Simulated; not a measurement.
# GeCu2Se4Cd, PBE: a self-consistent calculation at fixed positions

Program: an electronic-structure code (development build), plane waves with its own PAW datasets. The cell is strained, with displaced atoms. It was generated, and needn't be a real material.

## Input

Lengths are in Å, energies in eV and positions fractional. Keys for the starting density, mixing and convergence are left out.

```yaml
crystal:
  lattice:
    - [-0.011444, 5.614652, -0.009458]
    - [5.634225, -0.011444, 0.016917]
    - [2.795125, 2.810697, -5.446258]
  atoms:
    - { symbol: Ge, position: [0.522303, 0.486827, 0.980651] }
    - { symbol: Cu, position: [0.243758, 0.752793, 0.490721] }
    - { symbol: Cu, position: [0.758551, 0.245985, 0.506591] }
    - { symbol: Se, position: [0.39049, 0.4124, 0.729506] }
    - { symbol: Se, position: [0.614505, 0.153022, 0.257296] }
    - { symbol: Se, position: [0.880554, 0.860802, 0.730252] }
    - { symbol: Se, position: [0.145464, 0.617458, 0.26359] }
    - { symbol: Cd, position: [0.001092, 0.989731, 0.021382] }
kpoints:
  mp_grid: { grid: [4, 4, 4], shift: [0.0, 0.0, 0.0] }
magnetization:
  spin_polarized: false
scf:
  occupations: { method: fermi_dirac }
  lower_state_search: "off"
hamiltonian:
  pseudopotentials: { kind: paw }
  xc: pbe
basis:
  ecutwfc: 420
```

## Result

- Free energy: -47677.9886 eV per cell, -5959.7486 eV per atom (its zero depends on the PAW datasets)
- Energy extrapolated to zero smearing: -47677.9826 eV per cell
- Valence electrons: 136
- k-points at the start of the run: 36
- Spin: not polarised

Electrons near each atom are the smooth valence density's integral over a sphere (radii in Å: Ge 1.40, Cu 1.40, Se 1.40, Cd 1.40). The spheres may overlap, only waves up to 11 Å⁻¹ are summed, and the values aren't ionic charges.

| Atom | Electrons |
|---|---|
| Ge 1 | 13.17 |
| Cu 2 | 18.90 |
| Cu 3 | 18.64 |
| Se 4 | 15.22 |
| Se 5 | 15.24 |
| Se 6 | 15.24 |
| Se 7 | 15.28 |
| Cd 8 | 18.86 |

Long-wave Fourier components of the smooth valence density, as its integral over the cell times exp(-iG·r), in electrons:

| h k l | d, Å | Re | Im |
|---|---|---|---|
| 0 0 1 | 5.450 | -10.7 | -1.32 |
| 0 1 0 | 5.017 | 0.68 | 1.47 |
| 1 0 1 | 4.998 | -0.89 | -0.32 |
| 0 1 1 | 4.993 | 1.88 | -4.79 |
| 1 0 0 | 4.985 | 4.35 | 0.35 |
| 1 -1 0 | 3.985 | -5.70 | -3.83 |
| 1 1 1 | 3.969 | -5.66 | -4.40 |
| 1 -1 1 | 3.227 | 51.3 | 40.6 |
| 1 1 0 | 3.211 | 59.2 | 44.8 |
| 1 -1 -1 | 3.207 | 52.9 | -47.5 |
| 1 1 2 | 3.205 | 50.7 | -45.0 |
| 0 1 -1 | 3.062 | 6.70 | 3.03 |
| 1 0 2 | 3.055 | 10.8 | -3.22 |
| 1 0 -1 | 3.046 | 6.12 | 3.47 |

This state isn't known to be the ground state.
